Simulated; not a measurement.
# Mg2Mn4O8, PBE +U: a self-consistent calculation at fixed positions

Program: an electronic-structure code (development build), plane waves with its own PAW datasets. The cell matches entry 1528844 of the Crystallography Open Database, at 1.038 times its volume per atom.

## Input

Lengths are in Å, energies in eV and positions fractional. Keys for the starting density, mixing and convergence are left out.

```yaml
crystal:
  lattice:
    - [-2.89886578, 2.89886578, 4.69933122]
    - [2.89886578, -2.89886578, 4.69933122]
    - [2.89886578, 2.89886578, -4.69933122]
  atoms:
    - { symbol: Mg, position: [0.0, 0.0, 0.0] }
    - { symbol: Mg, position: [0.75, 0.25, 0.5] }
    - { symbol: Mn, position: [0.875, 0.625, 0.25], spin: -0.5 }
    - { symbol: Mn, position: [0.375, 0.625, 0.25], spin: -0.5 }
    - { symbol: Mn, position: [0.375, 0.625, 0.75], spin: 0.5 }
    - { symbol: Mn, position: [0.375, 0.125, 0.75], spin: 0.5 }
    - { symbol: O, position: [0.624, 0.377, 0.247] }
    - { symbol: O, position: [0.127, 0.38, 0.253] }
    - { symbol: O, position: [0.13, 0.377, 0.753] }
    - { symbol: O, position: [0.127, 0.874, 0.747] }
    - { symbol: O, position: [0.126, 0.873, 0.253] }
    - { symbol: O, position: [0.623, 0.376, 0.753] }
    - { symbol: O, position: [0.62, 0.873, 0.747] }
    - { symbol: O, position: [0.623, 0.87, 0.247] }
kpoints:
  mp_grid: { grid: [4, 4, 5], shift: [0.5, 0.5, 0.0] }
magnetization:
  spin_polarized: true
scf:
  occupations: { method: methfessel_paxton, width: 0.2986 }
hamiltonian:
  pseudopotentials: { kind: paw }
  xc: pbe
  hubbard:
    projectors: all-electron-ortho-atomic
    sites: [{ species: Mn, l: d, u_eff: 6.56 }]
basis:
  ecutwfc: 420
```

## Result

- Free energy: -23978.8256 eV per cell, -1712.7733 eV per atom (its zero depends on the PAW datasets)
- Valence electrons: 128
- Spin: collinear
- Total spin moment of the cell: about 0.0 μB

Electrons near each atom are the smooth valence density's integral over a sphere (radii in Å: Mg 1.40, Mn 1.40, O 0.95). The spheres may overlap, only waves up to 11 Å⁻¹ are summed, and the values aren't ionic charges. The spin moments are the program's own, from other spheres that don't overlap.

| Atom | Electrons | Spin moment, μB |
|---|---|---|
| Mg 1 | 10.29 | 0.00 |
| Mg 2 | 10.29 | 0.00 |
| Mn 3 | 14.43 | -3.71 |
| Mn 4 | 14.43 | -3.71 |
| Mn 5 | 14.43 | 3.71 |
| Mn 6 | 14.43 | 3.71 |
| O 7 | 5.70 | -0.03 |
| O 8 | 5.70 | -0.03 |
| O 9 | 5.70 | 0.03 |
| O 10 | 5.70 | 0.03 |
| O 11 | 5.70 | -0.03 |
| O 12 | 5.70 | 0.03 |
| O 13 | 5.70 | 0.03 |
| O 14 | 5.70 | -0.03 |

Long-wave Fourier components of the smooth valence density, as its integral over the cell times exp(-iG·r), in electrons:

| h k l | d, Å | Re | Im |
|---|---|---|---|
| 0 1 0 | 4.934 | -9.87 | 9.87 |
| 0 1 -1 | 4.934 | -9.87 | -9.87 |
| 1 0 0 | 4.934 | -9.87 | -9.87 |
| 1 0 -1 | 4.934 | -9.87 | 9.87 |
| 0 2 -1 | 3.089 | 14.4 | 0.00 |
| 1 1 0 | 3.089 | 14.4 | 0.00 |
| 1 1 -2 | 3.089 | 14.4 | 0.00 |
| 2 0 -1 | 3.089 | 14.4 | 0.00 |
| 1 -1 1 | 2.899 | 14.1 | 0.00 |
| 1 -1 -1 | 2.899 | 14.1 | 0.00 |
| 1 2 -2 | 2.756 | 20.4 | -20.4 |
| 1 2 -1 | 2.756 | 20.4 | 20.4 |
| 2 1 -2 | 2.756 | 20.4 | 20.4 |
| 2 1 -1 | 2.756 | 20.4 | -20.4 |

This state isn't known to be the ground state.
